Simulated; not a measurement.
# O4AuPdIn2, a composed functional: a self-consistent calculation at fixed positions

Program: an electronic-structure code (development build), plane waves with its own PAW datasets. The cell is a crystal's, with a point defect. It was generated, and needn't be a real material.

## Input

Lengths are in Å, energies in eV and positions fractional. Keys for the starting density, mixing and convergence are left out.

```yaml
crystal:
  lattice:
    - [1.662676, 2.914345, -0.000586]
    - [-1.598558, 2.877326, 0.013595]
    - [-0.053263, 0.028208, 12.653666]
  atoms:
    - { symbol: O, position: [0.316163, 0.345201, 0.085204] }
    - { symbol: O, position: [0.660703, 0.670026, 0.585868] }
    - { symbol: O, position: [0.341944, 0.320175, 0.416943] }
    - { symbol: O, position: [0.662674, 0.663003, 0.914106] }
    - { symbol: Au, position: [0.3383, 0.32917, 0.248296] }
    - { symbol: Pd, position: [0.670813, 0.657782, 0.74638] }
    - { symbol: In, position: [0.999902, 0.001223, 0.999047] }
    - { symbol: In, position: [0.003383, 0.004351, 0.499616] }
kpoints:
  mp_grid: { grid: [6, 6, 2], shift: [0.0, 0.0, 0.5] }
magnetization:
  spin_polarized: false
scf:
  occupations: { method: fermi_dirac }
  lower_state_search: "off"
hamiltonian:
  pseudopotentials: { kind: paw }
  xc: { exchange: r2scan, correlation: pbe }
basis:
  ecutwfc: 500
```

## Result

- Free energy: -33643.5384 eV per cell, -4205.4423 eV per atom (its zero depends on the PAW datasets)
- Energy extrapolated to zero smearing: -33643.5268 eV per cell
- Valence electrons: 87
- k-points at the start of the run: 36
- Spin: not polarised

Electrons near each atom are the smooth valence density's integral over a sphere (radii in Å: O 0.95, Au 1.40, Pd 1.40, In 1.40). The spheres may overlap, only waves up to 11 Å⁻¹ are summed, and the values aren't ionic charges.

| Atom | Electrons |
|---|---|
| O 1 | 5.74 |
| O 2 | 5.73 |
| O 3 | 5.73 |
| O 4 | 5.71 |
| Au 5 | 17.78 |
| Pd 6 | 17.08 |
| In 7 | 11.56 |
| In 8 | 11.57 |

Long-wave Fourier components of the smooth valence density, as its integral over the cell times exp(-iG·r), in electrons:

| h k l | d, Å | Re | Im |
|---|---|---|---|
| 0 0 1 | 12.653 | -0.24 | -0.77 |
| 0 0 2 | 6.327 | 0.10 | -0.98 |
| 0 0 3 | 4.218 | 0.28 | 0.64 |
| 0 0 4 | 3.163 | 30.3 | 2.03 |
| 1 1 0 | 2.895 | -5.15 | -0.79 |
| 1 0 0 | 2.869 | -5.52 | -0.07 |
| 1 1 1 | 2.825 | 27.1 | 0.99 |
| 1 1 -1 | 2.820 | -26.7 | 0.05 |
| 0 1 0 | 2.814 | -5.61 | -0.71 |
| 1 0 -1 | 2.801 | 27.1 | -0.69 |
| 1 0 1 | 2.795 | -25.7 | -0.10 |
| 0 1 1 | 2.753 | -26.4 | -0.74 |
| 0 1 -1 | 2.741 | 25.2 | 0.86 |
| 1 1 2 | 2.637 | 19.3 | 0.39 |

This state isn't known to be the ground state.
